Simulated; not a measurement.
# ThPb3, a composed functional: a self-consistent calculation at fixed positions

Program: an electronic-structure code (development build), plane waves with its own PAW datasets. The cell is a known structure type with other elements put in, at an estimated volume. It was generated, and needn't be a real material.

## Input

Lengths are in Å, energies in eV and positions fractional. Keys for the starting density, mixing and convergence are left out.

```yaml
crystal:
  lattice:
    - [4.826227, 0.0, 0.0]
    - [0.0, 4.826227, 0.0]
    - [0.0, 0.0, 4.826227]
  atoms:
    - { symbol: Th, position: [0.0, 0.0, 0.0] }
    - { symbol: Pb, position: [0.0, 0.5, 0.5] }
    - { symbol: Pb, position: [0.5, 0.0, 0.5] }
    - { symbol: Pb, position: [0.5, 0.5, 0.0] }
kpoints:
  mp_grid: { grid: [2, 2, 2], shift: [0, 0, 0] }
magnetization:
  spin_polarized: false
scf:
  occupations: { method: fermi_dirac }
hamiltonian:
  pseudopotentials: { kind: paw }
  xc:
    exchange: hjs_pbesol
    correlation: pbesol
    exx: { coeff: 0.162, omega: 0.215 }
basis:
  ecutwfc: 420
```

## Result

The hybrid ran on the mesh above. Its free energy and density were then corrected to a 4×4×4 mesh, by adding the change that a PBEsol run showed between the two meshes.

- Free energy: -48435.3338 eV per cell, -12108.8334 eV per atom (its zero depends on the PAW datasets)
- Valence electrons: 54
- k-points at the start of the run: 4
- Spin: not polarised

Electrons near each atom are the smooth valence density's integral over a sphere (radii in Å: Th 1.40, Pb 1.40). The spheres may overlap, only waves up to 11 Å⁻¹ are summed, and the values aren't ionic charges.

| Atom | Electrons |
|---|---|
| Th 1 | 8.46 |
| Pb 2 | 12.12 |
| Pb 3 | 12.12 |
| Pb 4 | 12.12 |

Long-wave Fourier components of the smooth valence density, as its integral over the cell times exp(-iG·r), in electrons:

| h k l | d, Å | Re | Im |
|---|---|---|---|
| 0 0 1 | 4.826 | -3.31 | 0.00 |
| 0 1 0 | 4.826 | -3.31 | 0.00 |
| 1 0 0 | 4.826 | -3.31 | 0.00 |
| 0 1 1 | 3.413 | -3.83 | 0.00 |
| 0 1 -1 | 3.413 | -3.83 | 0.00 |
| 1 0 1 | 3.413 | -3.83 | 0.00 |
| 1 0 -1 | 3.413 | -3.83 | 0.00 |
| 1 1 0 | 3.413 | -3.83 | 0.00 |
| 1 -1 0 | 3.413 | -3.83 | 0.00 |
| 1 1 1 | 2.786 | 23.8 | 0.00 |
| 1 1 -1 | 2.786 | 23.8 | 0.00 |
| 1 -1 1 | 2.786 | 23.8 | 0.00 |
| 1 -1 -1 | 2.786 | 23.8 | 0.00 |
| 0 0 2 | 2.413 | 19.3 | 0.00 |

This state isn't known to be the ground state.
